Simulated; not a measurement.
# HfF6Rb2, PBE: a self-consistent calculation at fixed positions

Program: an electronic-structure code (development build), plane waves with its own PAW datasets. The cell is strained, with displaced atoms. It was generated, and needn't be a real material.

## Input

Lengths are in Å, energies in eV and positions fractional. Keys for the starting density, mixing and convergence are left out.

```yaml
crystal:
  lattice:
    - [6.217132, 0.06309, 0.02234]
    - [-3.053928, 5.522543, 0.00582]
    - [0.017536, 0.0154, 4.863462]
  atoms:
    - { symbol: Hf, position: [0.978335, 0.991201, 0.997633] }
    - { symbol: F, position: [0.152407, 0.826875, 0.251012] }
    - { symbol: F, position: [0.163222, 0.344841, 0.212097] }
    - { symbol: F, position: [0.666829, 0.839017, 0.215195] }
    - { symbol: F, position: [0.816965, 0.144152, 0.780421] }
    - { symbol: F, position: [0.365426, 0.179504, 0.789937] }
    - { symbol: F, position: [0.836034, 0.672927, 0.805688] }
    - { symbol: Rb, position: [0.315352, 0.679136, 0.710359] }
    - { symbol: Rb, position: [0.676689, 0.347253, 0.261402] }
kpoints:
  mp_grid: { grid: [4, 3, 4], shift: [0.0, 0.0, 0.5] }
magnetization:
  spin_polarized: false
scf:
  occupations: { method: fermi_dirac }
  lower_state_search: "off"
hamiltonian:
  pseudopotentials: { kind: paw }
  xc: pbe
basis:
  ecutwfc: 420
```

## Result

- Free energy: -27119.2970 eV per cell, -3013.2552 eV per atom (its zero depends on the PAW datasets)
- Energy extrapolated to zero smearing: -27119.2970 eV per cell
- Valence electrons: 86
- k-points at the start of the run: 24
- Spin: not polarised

Electrons near each atom are the smooth valence density's integral over a sphere (radii in Å: Hf 1.40, F 0.96, Rb 1.40). The spheres may overlap, only waves up to 11 Å⁻¹ are summed, and the values aren't ionic charges.

| Atom | Electrons |
|---|---|
| Hf 1 | 24.05 |
| F 2 | 6.68 |
| F 3 | 6.67 |
| F 4 | 6.72 |
| F 5 | 6.72 |
| F 6 | 6.66 |
| F 7 | 6.72 |
| Rb 8 | 7.45 |
| Rb 9 | 7.45 |

Long-wave Fourier components of the smooth valence density, as its integral over the cell times exp(-iG·r), in electrons:

| h k l | d, Å | Re | Im |
|---|---|---|---|
| 0 1 0 | 5.553 | 22.0 | 2.39 |
| 1 0 0 | 5.471 | 21.8 | 4.14 |
| 1 -1 0 | 5.379 | 20.1 | 0.96 |
| 0 0 1 | 4.863 | 27.4 | -0.29 |
| 0 1 1 | 3.670 | 21.8 | 1.70 |
| 1 0 1 | 3.652 | 18.8 | 3.45 |
| 0 1 -1 | 3.648 | 18.5 | -2.32 |
| 1 0 -1 | 3.618 | 21.7 | 6.69 |
| 1 -1 1 | 3.613 | 24.2 | 0.79 |
| 1 -1 -1 | 3.602 | 20.5 | 1.75 |
| 1 1 0 | 3.209 | 15.2 | 7.47 |
| 1 -2 0 | 3.153 | 15.3 | 1.98 |
| 2 -1 0 | 3.108 | 14.8 | 6.11 |
| 0 2 0 | 2.777 | -2.24 | 2.89 |

This state isn't known to be the ground state.
